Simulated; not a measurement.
# NaF11Zr2Pd, a composed functional: a self-consistent calculation at fixed positions

Program: an electronic-structure code (development build), plane waves with its own PAW datasets. The cell is strained, with displaced atoms. It was generated, and needn't be a real material.

## Input

Lengths are in Å, energies in eV and positions fractional. Keys for the starting density, mixing and convergence are left out.

```yaml
crystal:
  lattice:
    - [5.942753, -2.050369, 5.059909]
    - [-0.888753, 5.679689, -0.020219]
    - [-2.076754, -1.93915, 4.899704]
  atoms:
    - { symbol: Na, position: [0.003709, 0.003431, 0.015481] }
    - { symbol: F, position: [0.349187, 0.749137, 0.249355] }
    - { symbol: F, position: [0.659988, 0.275908, 0.739434] }
    - { symbol: F, position: [0.510472, 0.506, 0.496512] }
    - { symbol: F, position: [0.698551, 0.192883, 0.224413] }
    - { symbol: F, position: [0.30263, 0.779466, 0.775818] }
    - { symbol: Zr, position: [0.232536, 0.508704, 0.511246] }
    - { symbol: Zr, position: [0.769097, 0.500784, 0.494025] }
    - { symbol: Pd, position: [0.500214, 0.995225, 0.979941] }
    - { symbol: F, position: [0.98786, 0.322685, 0.349635] }
    - { symbol: F, position: [0.010187, 0.672035, 0.673985] }
    - { symbol: F, position: [0.300819, 0.220339, 0.212591] }
    - { symbol: F, position: [0.690684, 0.778461, 0.802625] }
    - { symbol: F, position: [0.102838, 0.256155, 0.728699] }
    - { symbol: F, position: [0.885458, 0.730555, 0.264375] }
kpoints:
  mp_grid: { grid: [3, 4, 4], shift: [0.5, 0.0, 0.0] }
magnetization:
  spin_polarized: false
scf:
  occupations: { method: fermi_dirac }
  lower_state_search: "off"
hamiltonian:
  pseudopotentials: { kind: paw }
  xc:
    exchange: { pbe: { weight: 1.0, kappa: 0.751, mu: 0.2507 } }
    correlation: pbe
basis:
  ecutwfc: 420
```

## Result

- Free energy: -25822.3825 eV per cell, -1721.4922 eV per atom (its zero depends on the PAW datasets)
- Energy extrapolated to zero smearing: -25822.2607 eV per cell
- Valence electrons: 128
- k-points at the start of the run: 26
- Spin: not polarised

Electrons near each atom are the smooth valence density's integral over a sphere (radii in Å: Na 1.40, F 0.96, Zr 1.40, Pd 1.40). The spheres may overlap, only waves up to 11 Å⁻¹ are summed, and the values aren't ionic charges.

| Atom | Electrons |
|---|---|
| Na 1 | 8.40 |
| F 2 | 6.72 |
| F 3 | 6.77 |
| F 4 | 6.75 |
| F 5 | 6.72 |
| F 6 | 6.78 |
| Zr 7 | 10.49 |
| Zr 8 | 10.60 |
| Pd 9 | 16.96 |
| F 10 | 6.75 |
| F 11 | 6.75 |
| F 12 | 6.71 |
| F 13 | 6.72 |
| F 14 | 6.75 |
| F 15 | 6.78 |

Long-wave Fourier components of the smooth valence density, as its integral over the cell times exp(-iG·r), in electrons:

| h k l | d, Å | Re | Im |
|---|---|---|---|
| 1 0 0 | 7.193 | -4.99 | 0.89 |
| 0 1 0 | 5.264 | -3.42 | 1.25 |
| 0 0 1 | 5.203 | -4.26 | 1.51 |
| 1 -1 0 | 5.014 | -14.1 | 1.18 |
| 1 0 1 | 4.939 | -12.6 | -2.02 |
| 1 -1 1 | 4.536 | -7.91 | -2.25 |
| 0 1 -1 | 4.076 | 54.8 | 2.68 |
| 1 1 0 | 3.752 | -5.89 | -2.73 |
| 1 0 -1 | 3.739 | -9.93 | 1.05 |
| 2 -1 1 | 3.635 | 2.73 | -0.21 |
| 2 0 0 | 3.597 | 3.78 | -0.88 |
| 2 -1 0 | 3.490 | 37.9 | -0.02 |
| 2 0 1 | 3.457 | 40.3 | 2.10 |
| 0 1 1 | 3.413 | 34.4 | 0.54 |

This state isn't known to be the ground state.
